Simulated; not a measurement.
# Bi2Cl4Cu2S2, PBE: a self-consistent calculation at fixed positions

Program: an electronic-structure code (development build), plane waves with its own PAW datasets. The cell is strained, with displaced atoms. It was generated, and needn't be a real material.

## Input

Lengths are in Å, energies in eV and positions fractional. Keys for the starting density, mixing and convergence are left out.

```yaml
crystal:
  lattice:
    - [3.885547, 0.020377, -0.016296]
    - [1.909952, -6.433929, 0.016911]
    - [0.035297, 0.033697, -8.349806]
  atoms:
    - { symbol: Bi, position: [0.353973, 0.376834, 0.753354] }
    - { symbol: Bi, position: [0.68148, 0.597918, 0.258231] }
    - { symbol: Cl, position: [0.357488, 0.277126, 0.449063] }
    - { symbol: Cl, position: [0.639208, 0.695142, 0.955874] }
    - { symbol: Cl, position: [0.606462, 0.723954, 0.546453] }
    - { symbol: Cl, position: [0.323324, 0.269145, 0.107464] }
    - { symbol: Cu, position: [0.002266, 0.957282, 0.502842] }
    - { symbol: Cu, position: [0.954381, 0.06651, 0.022186] }
    - { symbol: S, position: [0.027286, 0.088726, 0.772641] }
    - { symbol: S, position: [0.974686, 0.920243, 0.261858] }
kpoints:
  mp_grid: { grid: [5, 3, 2], shift: [0.5, 0.0, 0.5] }
magnetization:
  spin_polarized: false
scf:
  occupations: { method: fermi_dirac }
  lower_state_search: "off"
hamiltonian:
  pseudopotentials: { kind: paw }
  xc: pbe
basis:
  ecutwfc: 420
```

## Result

- Free energy: -44169.7490 eV per cell, -4416.9749 eV per atom (its zero depends on the PAW datasets)
- Energy extrapolated to zero smearing: -44169.7465 eV per cell
- Valence electrons: 108
- k-points at the start of the run: 15
- Spin: not polarised

Electrons near each atom are the smooth valence density's integral over a sphere (radii in Å: Bi 1.40, Cl 1.28, Cu 1.40, S 1.32). The spheres may overlap, only waves up to 11 Å⁻¹ are summed, and the values aren't ionic charges.

| Atom | Electrons |
|---|---|
| Bi 1 | 12.63 |
| Bi 2 | 12.65 |
| Cl 3 | 6.21 |
| Cl 4 | 6.21 |
| Cl 5 | 6.31 |
| Cl 6 | 6.26 |
| Cu 7 | 18.74 |
| Cu 8 | 18.79 |
| S 9 | 5.45 |
| S 10 | 5.55 |

Long-wave Fourier components of the smooth valence density, as its integral over the cell times exp(-iG·r), in electrons:

| h k l | d, Å | Re | Im |
|---|---|---|---|
| 0 0 1 | 8.349 | -1.23 | -4.70 |
| 0 1 0 | 6.444 | 18.0 | -4.51 |
| 0 1 -1 | 5.121 | -11.1 | -10.7 |
| 0 1 1 | 5.082 | 8.97 | -12.6 |
| 0 0 2 | 4.175 | 17.3 | -3.79 |
| 1 0 0 | 3.731 | 17.0 | 4.01 |
| 1 1 0 | 3.709 | 22.4 | -0.17 |
| 0 1 -2 | 3.516 | 37.4 | 6.40 |
| 0 1 2 | 3.491 | 31.2 | -2.64 |
| 1 0 1 | 3.419 | 12.9 | 1.40 |
| 1 1 1 | 3.397 | -9.11 | -6.38 |
| 1 0 -1 | 3.393 | -10.6 | 7.76 |
| 1 1 -1 | 3.383 | 9.50 | -7.15 |
| 0 2 0 | 3.222 | 14.8 | -4.58 |

This state isn't known to be the ground state.
